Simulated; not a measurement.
# O6PtNa2H6, RPBE: a self-consistent calculation at fixed positions

Program: an electronic-structure code (development build), plane waves with its own PAW datasets. The cell is strained, with displaced atoms. It was generated, and needn't be a real material.

## Input

Lengths are in Å, energies in eV and positions fractional. Keys for the starting density, mixing and convergence are left out.

```yaml
crystal:
  lattice:
    - [2.877354, 5.076241, 0.002964]
    - [-2.894238, 5.085989, -0.038829]
    - [0.03408, -0.016886, 4.735769]
  atoms:
    - { symbol: O, position: [0.295244, 0.728781, 0.255426] }
    - { symbol: O, position: [0.978441, 0.297279, 0.253733] }
    - { symbol: O, position: [0.722492, 0.981199, 0.255964] }
    - { symbol: O, position: [0.699394, 0.269527, 0.746353] }
    - { symbol: O, position: [0.024822, 0.700977, 0.745526] }
    - { symbol: O, position: [0.274418, 0.024094, 0.744785] }
    - { symbol: Pt, position: [0.000367, 0.004559, 0.995983] }
    - { symbol: Na, position: [0.335927, 0.331217, 0.995258] }
    - { symbol: Na, position: [0.664106, 0.667641, 0.998389] }
    - { symbol: H, position: [0.350208, 0.798629, 0.406728] }
    - { symbol: H, position: [0.854293, 0.347254, 0.404541] }
    - { symbol: H, position: [0.806995, 0.849338, 0.408355] }
    - { symbol: H, position: [0.655867, 0.194591, 0.593184] }
    - { symbol: H, position: [0.152996, 0.648472, 0.594502] }
    - { symbol: H, position: [0.199126, 0.145277, 0.59592] }
kpoints:
  mp_grid: { grid: [4, 4, 4], shift: [0.0, 0.5, 0.0] }
magnetization:
  spin_polarized: false
scf:
  occupations: { method: fermi_dirac, width: 0.0218 }
  lower_state_search: "off"
hamiltonian:
  pseudopotentials: { kind: paw }
  xc: rpbe
basis:
  ecutwfc: 420
```

## Result

- Free energy: -19026.9177 eV per cell, -1268.4612 eV per atom (its zero depends on the PAW datasets)
- Energy extrapolated to zero smearing: -19026.9177 eV per cell
- Valence electrons: 78
- k-points at the start of the run: 32
- Spin: not polarised

Electrons near each atom are the smooth valence density's integral over a sphere (radii in Å: O 0.95, Pt 1.40, Na 1.40, H 0.66). The spheres may overlap, only waves up to 11 Å⁻¹ are summed, and the values aren't ionic charges.

| Atom | Electrons |
|---|---|
| O 1 | 5.86 |
| O 2 | 5.87 |
| O 3 | 5.81 |
| O 4 | 5.88 |
| O 5 | 5.85 |
| O 6 | 5.88 |
| Pt 7 | 17.22 |
| Na 8 | 8.42 |
| Na 9 | 8.38 |
| H 10 | 1.10 |
| H 11 | 1.12 |
| H 12 | 1.00 |
| H 13 | 1.13 |
| H 14 | 1.09 |
| H 15 | 1.14 |

Long-wave Fourier components of the smooth valence density, as its integral over the cell times exp(-iG·r), in electrons:

| h k l | d, Å | Re | Im |
|---|---|---|---|
| 1 1 0 | 5.081 | 13.3 | -0.20 |
| 0 1 0 | 5.025 | 13.6 | -0.64 |
| 1 0 0 | 5.011 | 12.9 | -0.23 |
| 0 0 1 | 4.735 | 25.1 | 0.67 |
| 1 1 -1 | 3.476 | 7.18 | -0.55 |
| 0 1 -1 | 3.474 | 1.95 | -0.63 |
| 1 0 1 | 3.457 | 6.62 | 0.08 |
| 1 1 1 | 3.452 | 1.67 | -0.34 |
| 1 0 -1 | 3.426 | 1.65 | -0.05 |
| 0 1 1 | 3.419 | 6.69 | -0.28 |
| 1 2 0 | 2.925 | 11.2 | -0.44 |
| 2 1 0 | 2.917 | 10.4 | -0.47 |
| 1 -1 0 | 2.886 | 10.3 | 0.21 |
| 2 2 0 | 2.541 | -5.27 | -0.09 |

This state isn't known to be the ground state.
